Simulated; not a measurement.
# HgYb, PBE: a self-consistent calculation at fixed positions

Program: an electronic-structure code (development build), plane waves with its own PAW datasets. The cell is strained, with displaced atoms. It was generated, and needn't be a real material.

## Input

Lengths are in Å, energies in eV and positions fractional. Keys for the starting density, mixing and convergence are left out.

```yaml
crystal:
  lattice:
    - [3.732372, -0.00539, -0.014995]
    - [-0.00539, 3.739162, 0.00264]
    - [-0.014995, 0.00264, 3.760952]
  atoms:
    - { symbol: Hg, position: [0.989534, 0.983158, 0.978399] }
    - { symbol: Yb, position: [0.459026, 0.478534, 0.509637] }
kpoints:
  mp_grid: { grid: [5, 5, 5], shift: [0.0, 0.5, 0.5] }
magnetization:
  spin_polarized: false
scf:
  occupations: { method: fermi_dirac }
  lower_state_search: "off"
hamiltonian:
  pseudopotentials: { kind: paw }
  xc: pbe
basis:
  ecutwfc: 420
```

## Result

- Free energy: -27609.5918 eV per cell, -13804.7959 eV per atom (its zero depends on the PAW datasets)
- Energy extrapolated to zero smearing: -27609.5405 eV per cell
- Valence electrons: 44
- k-points at the start of the run: 63
- Spin: not polarised

Electrons near each atom are the smooth valence density's integral over a sphere (radii in Å: Hg 1.40, Yb 1.40). The spheres may overlap, only waves up to 11 Å⁻¹ are summed, and the values aren't ionic charges.

| Atom | Electrons |
|---|---|
| Hg 1 | 18.65 |
| Yb 2 | 22.01 |

Long-wave Fourier components of the smooth valence density, as the integral over the cell of the density times exp(-iG·r), in electrons:

| h k l | d, Å | Re | Im |
|---|---|---|---|
| 0 0 1 | 3.761 | -3.84 | 3.11 |
| 0 1 0 | 3.739 | -3.66 | -0.93 |
| 1 0 0 | 3.732 | -3.18 | -3.73 |
| 1 0 -1 | 2.660 | 25.6 | 3.98 |
| 0 1 1 | 2.654 | 26.0 | 3.79 |
| 0 1 -1 | 2.650 | 26.0 | 2.61 |
| 1 -1 0 | 2.645 | 26.1 | 1.41 |
| 1 0 1 | 2.639 | 25.7 | 5.17 |
| 1 1 0 | 2.638 | 24.9 | 7.67 |
| 1 -1 -1 | 2.171 | -4.25 | -3.89 |
| 1 1 -1 | 2.164 | -3.03 | -5.38 |
| 1 -1 1 | 2.157 | -4.35 | 0.02 |
| 1 1 1 | 2.155 | -4.03 | -1.61 |
| 0 0 2 | 1.880 | 17.7 | 0.53 |

This state isn't known to be the ground state.
